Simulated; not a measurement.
# S4Nb2Pb2, r2SCAN with spin-orbit coupling: a self-consistent calculation at fixed positions

Program: an electronic-structure code (development build), plane waves with its own PAW datasets. The cell is a known structure type with other elements put in, then strained and with its atoms displaced. It was generated, and needn't be a real material.

## Input

Lengths are in Å, energies in eV and positions fractional. Keys for the starting density, mixing and convergence are left out.

```yaml
crystal:
  lattice:
    - [3.441397, -0.036491, 0.040289]
    - [-1.752301, 2.977944, 0.015321]
    - [0.210534, 0.213999, 18.110295]
  atoms:
    - { symbol: S, position: [0.010924, 0.980599, 0.16032] }
    - { symbol: S, position: [0.960953, 0.976103, 0.660954] }
    - { symbol: S, position: [0.998536, 0.025623, 0.334521] }
    - { symbol: S, position: [0.01119, 0.918703, 0.826274] }
    - { symbol: Nb, position: [0.291931, 0.647818, 0.244481], spin: 1, spin_axis: [-0.97661, 0.05876, 0.20682] }
    - { symbol: Nb, position: [0.650023, 0.331181, 0.740445], spin: 1, spin_axis: [-0.97661, 0.05876, 0.20682] }
    - { symbol: Pb, position: [0.955923, 0.995636, 0.008744] }
    - { symbol: Pb, position: [0.998374, 0.057825, 0.501067] }
kpoints:
  mp_grid: { grid: [6, 6, 1], shift: [0.0, 0.0, 0.5] }
magnetization:
  noncollinear: true
  spin_orbit: true
scf:
  occupations: { method: fermi_dirac }
hamiltonian:
  pseudopotentials: { kind: paw_fr }
  xc: r2scan
basis:
  ecutwfc: 500
```

## Result

- Free energy: -36521.1139 eV per cell, -4565.1392 eV per atom (its zero depends on the PAW datasets)
- Energy extrapolated to zero smearing: -36521.0540 eV per cell
- Valence electrons: 78
- k-points at the start of the run: 36
- Spin: spinor wavefunctions, with every site's spin moment under 0.01 μB

Electrons near each atom are the smooth valence density's integral over a sphere (radii in Å: S 1.32, Nb 1.40, Pb 1.40). The spheres may overlap, only waves up to 11 Å⁻¹ are summed, and the values aren't ionic charges.

| Atom | Electrons |
|---|---|
| S 1 | 5.51 |
| S 2 | 5.57 |
| S 3 | 5.40 |
| S 4 | 5.47 |
| Nb 5 | 11.33 |
| Nb 6 | 11.49 |
| Pb 7 | 11.97 |
| Pb 8 | 11.96 |

Long-wave Fourier components of the smooth valence density, as the integral over the cell of the density times exp(-iG·r), in electrons:

| h k l | d, Å | Re | Im |
|---|---|---|---|
| 0 0 1 | 18.103 | -0.59 | -0.52 |
| 0 0 2 | 9.051 | -8.69 | -4.41 |
| 0 0 3 | 6.034 | 0.70 | -2.37 |
| 0 0 4 | 4.526 | 29.9 | 0.05 |
| 0 0 5 | 3.620 | -0.66 | -1.79 |
| 0 0 6 | 3.017 | 12.4 | -4.76 |
| 1 -1 0 | 3.002 | 17.2 | 2.45 |
| 1 -1 1 | 2.966 | 12.4 | -0.84 |
| 0 1 0 | 2.959 | 16.8 | -1.33 |
| 1 -1 -1 | 2.958 | -12.3 | -2.32 |
| 1 0 0 | 2.946 | 18.8 | 1.34 |
| 0 1 1 | 2.931 | 9.74 | 4.24 |
| 1 0 1 | 2.923 | -12.2 | -1.59 |
| 0 1 -1 | 2.909 | -9.09 | 3.81 |

This state isn't known to be the ground state.
